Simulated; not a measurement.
# Zn8Sb8, PBE: a self-consistent calculation at fixed positions

Program: an electronic-structure code (development build), plane waves with its own PAW datasets. The cell is a slab in vacuum. It was generated, and needn't be a real material.

## Input

Lengths are in Å, energies in eV and positions fractional. Keys for the starting density, mixing and convergence are left out.

```yaml
crystal:
  lattice:
    - [7.753614, 0.0, 0.0]
    - [-0.070368, -6.187185, 0.0]
    - [0.0, 0.0, 23.31645996]
  atoms:
    - { symbol: Zn, position: [0.120473, 0.403855, 0.44924647] }
    - { symbol: Zn, position: [0.926245, 0.01958, 0.62317291] }
    - { symbol: Zn, position: [0.407809, 0.941747, 0.55037308] }
    - { symbol: Zn, position: [0.580299, 0.5655, 0.3704515] }
    - { symbol: Zn, position: [0.924203, 0.526695, 0.54207901] }
    - { symbol: Zn, position: [0.136691, 0.931328, 0.37094455] }
    - { symbol: Zn, position: [0.612998, 0.052458, 0.46253933] }
    - { symbol: Zn, position: [0.405635, 0.454063, 0.62285217] }
    - { symbol: Sb, position: [0.131581, 0.123715, 0.53919318] }
    - { symbol: Sb, position: [0.906918, 0.335976, 0.37070314] }
    - { symbol: Sb, position: [0.428486, 0.585149, 0.46011159] }
    - { symbol: Sb, position: [0.598153, 0.879871, 0.62726919] }
    - { symbol: Sb, position: [0.911568, 0.847692, 0.4596919] }
    - { symbol: Sb, position: [0.097208, 0.608092, 0.63545066] }
    - { symbol: Sb, position: [0.603351, 0.325463, 0.54037805] }
    - { symbol: Sb, position: [0.424153, 0.163707, 0.36454934] }
kpoints:
  mp_grid: { grid: [3, 3, 1], shift: [0.0, 0.5, 0.0] }
magnetization:
  spin_polarized: false
scf:
  occupations: { method: fermi_dirac }
  lower_state_search: "off"
hamiltonian:
  pseudopotentials: { kind: paw }
  xc: pbe
efield:
  axis: 3
  dipole_correction: true
basis:
  ecutwfc: 420
```

## Result

- Free energy: -78421.9727 eV per cell, -4901.3733 eV per atom (its zero depends on the PAW datasets)
- Energy extrapolated to zero smearing: -78421.8175 eV per cell
- Valence electrons: 216
- k-points at the start of the run: 5
- Spin: not polarised

Electrons near each atom are the smooth valence density's integral over a sphere (radii in Å: Zn 1.40, Sb 1.40). The spheres may overlap, only waves up to 11 Å⁻¹ are summed, and the values aren't ionic charges.

| Atom | Electrons |
|---|---|
| Zn 1 | 11.29 |
| Zn 2 | 11.07 |
| Zn 3 | 11.51 |
| Zn 4 | 11.16 |
| Zn 5 | 11.19 |
| Zn 6 | 11.00 |
| Zn 7 | 11.29 |
| Zn 8 | 11.09 |
| Sb 9 | 13.18 |
| Sb 10 | 13.01 |
| Sb 11 | 13.19 |
| Sb 12 | 13.12 |
| Sb 13 | 13.05 |
| Sb 14 | 13.05 |
| Sb 15 | 13.22 |
| Sb 16 | 13.01 |

Long-wave Fourier components of the smooth valence density, as its integral over the cell times exp(-iG·r), in electrons:

| h k l | d, Å | Re | Im |
|---|---|---|---|
| 0 0 1 | 23.317 | -177 | -0.53 |
| 0 0 2 | 11.658 | 83.9 | -0.50 |
| 0 0 3 | 7.772 | 6.18 | 2.86 |
| 1 0 0 | 7.753 | -4.52 | -4.86 |
| 1 0 1 | 7.357 | 3.96 | 5.58 |
| 1 0 -1 | 7.357 | 3.54 | 0.83 |
| 1 0 2 | 6.456 | -2.39 | -1.10 |
| 1 0 -2 | 6.456 | -1.43 | 2.15 |
| 0 1 0 | 6.187 | 0.06 | -8.14 |
| 0 1 1 | 5.980 | -14.9 | 9.29 |
| 0 1 -1 | 5.980 | 14.0 | 5.76 |
| 0 0 4 | 5.829 | -47.3 | -4.54 |
| 1 0 3 | 5.489 | 1.02 | -5.85 |
| 1 0 -3 | 5.489 | -0.84 | -1.44 |

This state isn't known to be the ground state.
